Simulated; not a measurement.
# Sn4Pr4Pd4, PBE: a self-consistent calculation at fixed positions

Program: an electronic-structure code (development build), plane waves with its own PAW datasets. The cell is a crystal's, with a point defect. It was generated, and needn't be a real material.

## Input

Lengths are in Å, energies in eV and positions fractional. Keys for the starting density, mixing and convergence are left out.

```yaml
crystal:
  lattice:
    - [7.488339, -0.04591, 0.01444]
    - [-0.029164, 4.566916, 0.034615]
    - [0.015776, 0.059532, 7.995183]
  atoms:
    - { symbol: Sn, position: [0.300888, 0.254304, 0.415727] }
    - { symbol: Sn, position: [0.195205, 0.742819, 0.912079] }
    - { symbol: Sn, position: [0.800349, 0.257312, 0.089399] }
    - { symbol: Pr, position: [0.701282, 0.749986, 0.59148] }
    - { symbol: Pd, position: [0.195544, 0.24588, 0.096094] }
    - { symbol: Pd, position: [0.307408, 0.753008, 0.592885] }
    - { symbol: Pd, position: [0.712476, 0.248627, 0.41305] }
    - { symbol: Pd, position: [0.803456, 0.75547, 0.903798] }
    - { symbol: Pr, position: [0.00559, 0.270906, 0.699639] }
    - { symbol: Pr, position: [0.50748, 0.753575, 0.210831] }
    - { symbol: Pr, position: [0.492551, 0.274389, 0.796984] }
    - { symbol: Sn, position: [0.988556, 0.734889, 0.310881] }
kpoints:
  mp_grid: { grid: [3, 4, 3], shift: [0.5, 0.0, 0.5] }
magnetization:
  spin_polarized: false
scf:
  occupations: { method: fermi_dirac }
  lower_state_search: "off"
hamiltonian:
  pseudopotentials: { kind: paw }
  xc: pbe
basis:
  ecutwfc: 420
```

## Result

- Free energy: -79731.6697 eV per cell, -6644.3058 eV per atom (its zero depends on the PAW datasets)
- Energy extrapolated to zero smearing: -79730.8368 eV per cell
- Valence electrons: 180
- k-points at the start of the run: 19
- Spin: not polarised

Electrons near each atom are the smooth valence density's integral over a sphere (radii in Å: Sn 1.40, Pr 1.40, Pd 1.40). The spheres may overlap, only waves up to 11 Å⁻¹ are summed, and the values aren't ionic charges.

| Atom | Electrons |
|---|---|
| Sn 1 | 12.41 |
| Sn 2 | 12.41 |
| Sn 3 | 12.37 |
| Pr 4 | 10.80 |
| Pd 5 | 17.30 |
| Pd 6 | 17.42 |
| Pd 7 | 17.45 |
| Pd 8 | 17.41 |
| Pr 9 | 10.48 |
| Pr 10 | 10.43 |
| Pr 11 | 10.47 |
| Sn 12 | 12.14 |

Long-wave Fourier components of the smooth valence density, as its integral over the cell times exp(-iG·r), in electrons:

| h k l | d, Å | Re | Im |
|---|---|---|---|
| 0 0 1 | 7.995 | -1.80 | -1.05 |
| 1 0 0 | 7.488 | 3.64 | -0.11 |
| 1 0 1 | 5.476 | 17.9 | -1.44 |
| 1 0 -1 | 5.454 | 13.7 | 2.82 |
| 0 1 0 | 4.566 | -3.30 | 0.12 |
| 0 0 2 | 3.997 | 12.0 | 4.10 |
| 0 1 1 | 3.991 | -19.1 | -0.41 |
| 0 1 -1 | 3.940 | 19.5 | 1.89 |
| 1 -1 0 | 3.921 | -1.60 | -1.27 |
| 1 1 0 | 3.877 | -0.32 | 1.80 |
| 2 0 0 | 3.744 | -40.9 | 4.62 |
| 1 -1 -1 | 3.535 | 15.3 | 0.67 |
| 1 0 2 | 3.532 | -16.7 | 1.82 |
| 1 0 -2 | 3.520 | 16.2 | -3.86 |

This state isn't known to be the ground state.
